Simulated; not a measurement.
# W2Te4, PBE: a self-consistent calculation at fixed positions

Program: an electronic-structure code (development build), plane waves with its own PAW datasets. The cell is a known structure type with other elements put in, then strained and with its atoms displaced. It was generated, and needn't be a real material.

## Input

Lengths are in Å, energies in eV and positions fractional. Keys for the starting density, mixing and convergence are left out.

```yaml
crystal:
  lattice:
    - [1.799627, 2.968014, 0.05481]
    - [-1.869471, 3.008338, 0.098217]
    - [-0.171123, 0.3483, 13.82486]
  atoms:
    - { symbol: W, position: [0.437223, 0.261306, 0.255403] }
    - { symbol: W, position: [0.683968, 0.606924, 0.747747] }
    - { symbol: Te, position: [0.248135, 0.424805, 0.626933] }
    - { symbol: Te, position: [0.707114, 0.59888, 0.124194] }
    - { symbol: Te, position: [0.391509, 0.360465, 0.873914] }
    - { symbol: Te, position: [0.623453, 0.584109, 0.37252] }
kpoints:
  mp_grid: { grid: [6, 6, 2], shift: [0.0, 0.0, 0.0] }
magnetization:
  spin_polarized: false
scf:
  occupations: { method: fermi_dirac }
  lower_state_search: "off"
hamiltonian:
  pseudopotentials: { kind: paw }
  xc: pbe
basis:
  ecutwfc: 420
```

## Result

- Free energy: -48685.2106 eV per cell, -8114.2018 eV per atom (its zero depends on the PAW datasets)
- Energy extrapolated to zero smearing: -48685.1992 eV per cell
- Valence electrons: 92
- k-points at the start of the run: 40
- Spin: not polarised

Electrons near each atom are the smooth valence density's integral over a sphere (radii in Å: W 1.40, Te 1.40). The spheres may overlap, only waves up to 11 Å⁻¹ are summed, and the values aren't ionic charges.

| Atom | Electrons |
|---|---|
| W 1 | 12.76 |
| W 2 | 12.83 |
| Te 3 | 14.41 |
| Te 4 | 14.27 |
| Te 5 | 14.41 |
| Te 6 | 14.50 |

Long-wave Fourier components of the smooth valence density, as its integral over the cell times exp(-iG·r), in electrons:

| h k l | d, Å | Re | Im |
|---|---|---|---|
| 0 0 1 | 13.809 | -0.37 | 0.10 |
| 0 0 2 | 6.904 | -25.2 | 0.47 |
| 0 0 3 | 4.603 | 2.17 | -0.27 |
| 0 0 4 | 3.452 | -24.9 | -1.32 |
| 0 1 0 | 3.156 | -38.2 | -4.34 |
| 0 1 1 | 3.108 | 5.58 | -5.86 |
| 1 0 0 | 3.095 | -27.0 | 4.44 |
| 0 1 -1 | 3.046 | -1.55 | 3.08 |
| 1 0 1 | 3.024 | 10.5 | 9.62 |
| 1 0 -1 | 3.016 | -14.5 | -1.08 |
| 1 1 0 | 2.985 | -9.16 | -0.32 |
| 1 1 1 | 2.948 | -11.9 | -1.37 |
| 0 1 2 | 2.922 | 10.8 | 4.73 |
| 1 1 -1 | 2.888 | 10.2 | 2.71 |

This state isn't known to be the ground state.
